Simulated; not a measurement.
# B3C2Y2, PBE: a self-consistent calculation at fixed positions

Program: an electronic-structure code (development build), plane waves with its own PAW datasets. The cell is strained, with displaced atoms. It was generated, and needn't be a real material.

## Input

Lengths are in Å, energies in eV and positions fractional. Keys for the starting density, mixing and convergence are left out.

```yaml
crystal:
  lattice:
    - [3.340646, 0.011454, -0.011462]
    - [1.647171, -6.75702, -0.03263]
    - [0.012223, -0.014191, -3.578067]
  atoms:
    - { symbol: B, position: [0.006037, 0.995938, 0.00132] }
    - { symbol: C, position: [0.1067, 0.783362, 0.004196] }
    - { symbol: C, position: [0.891625, 0.208666, 0.995645] }
    - { symbol: B, position: [0.219621, 0.558919, 0.016064] }
    - { symbol: B, position: [0.782081, 0.439964, 0.997884] }
    - { symbol: "Y", position: [0.380798, 0.272013, 0.497592] }
    - { symbol: "Y", position: [0.626096, 0.733027, 0.485473] }
kpoints:
  mp_grid: { grid: [6, 3, 5], shift: [0.0, 0.0, 0.5] }
magnetization:
  spin_polarized: false
scf:
  occupations: { method: fermi_dirac, width: 0.0176 }
  lower_state_search: "off"
hamiltonian:
  pseudopotentials: { kind: paw }
  xc: pbe
basis:
  ecutwfc: 420
```

## Result

- Free energy: -8670.3853 eV per cell, -1238.6265 eV per atom (its zero depends on the PAW datasets)
- Energy extrapolated to zero smearing: -8670.3842 eV per cell
- Valence electrons: 39
- k-points at the start of the run: 46
- Spin: not polarised

Electrons near each atom are the smooth valence density's integral over a sphere (radii in Å: B 1.15, C 1.06, Y 1.40). The spheres may overlap, only waves up to 11 Å⁻¹ are summed, and the values aren't ionic charges.

| Atom | Electrons |
|---|---|
| B 1 | 3.71 |
| C 2 | 4.35 |
| C 3 | 4.29 |
| B 4 | 3.42 |
| B 5 | 3.33 |
| Y 6 | 9.15 |
| Y 7 | 9.15 |

Long-wave Fourier components of the smooth valence density, as its integral over the cell times exp(-iG·r), in electrons:

| h k l | d, Å | Re | Im |
|---|---|---|---|
| 0 1 0 | 6.763 | -2.90 | 0.12 |
| 0 0 1 | 3.578 | -1.71 | -0.86 |
| 0 2 0 | 3.381 | -12.5 | 0.22 |
| 1 0 0 | 3.248 | -2.00 | 0.14 |
| 1 1 0 | 3.238 | -0.66 | 0.38 |
| 0 1 1 | 3.173 | 1.99 | 0.26 |
| 0 1 -1 | 3.152 | 0.73 | -0.13 |
| 1 -1 0 | 2.693 | 5.33 | -0.07 |
| 1 2 0 | 2.675 | 6.16 | -0.50 |
| 0 2 1 | 2.467 | 6.83 | -0.02 |
| 0 2 -1 | 2.448 | 6.91 | -0.71 |
| 1 1 1 | 2.411 | 8.78 | 0.14 |
| 1 0 1 | 2.411 | 9.78 | 0.13 |
| 1 0 -1 | 2.399 | 9.61 | -0.41 |

This state isn't known to be the ground state.
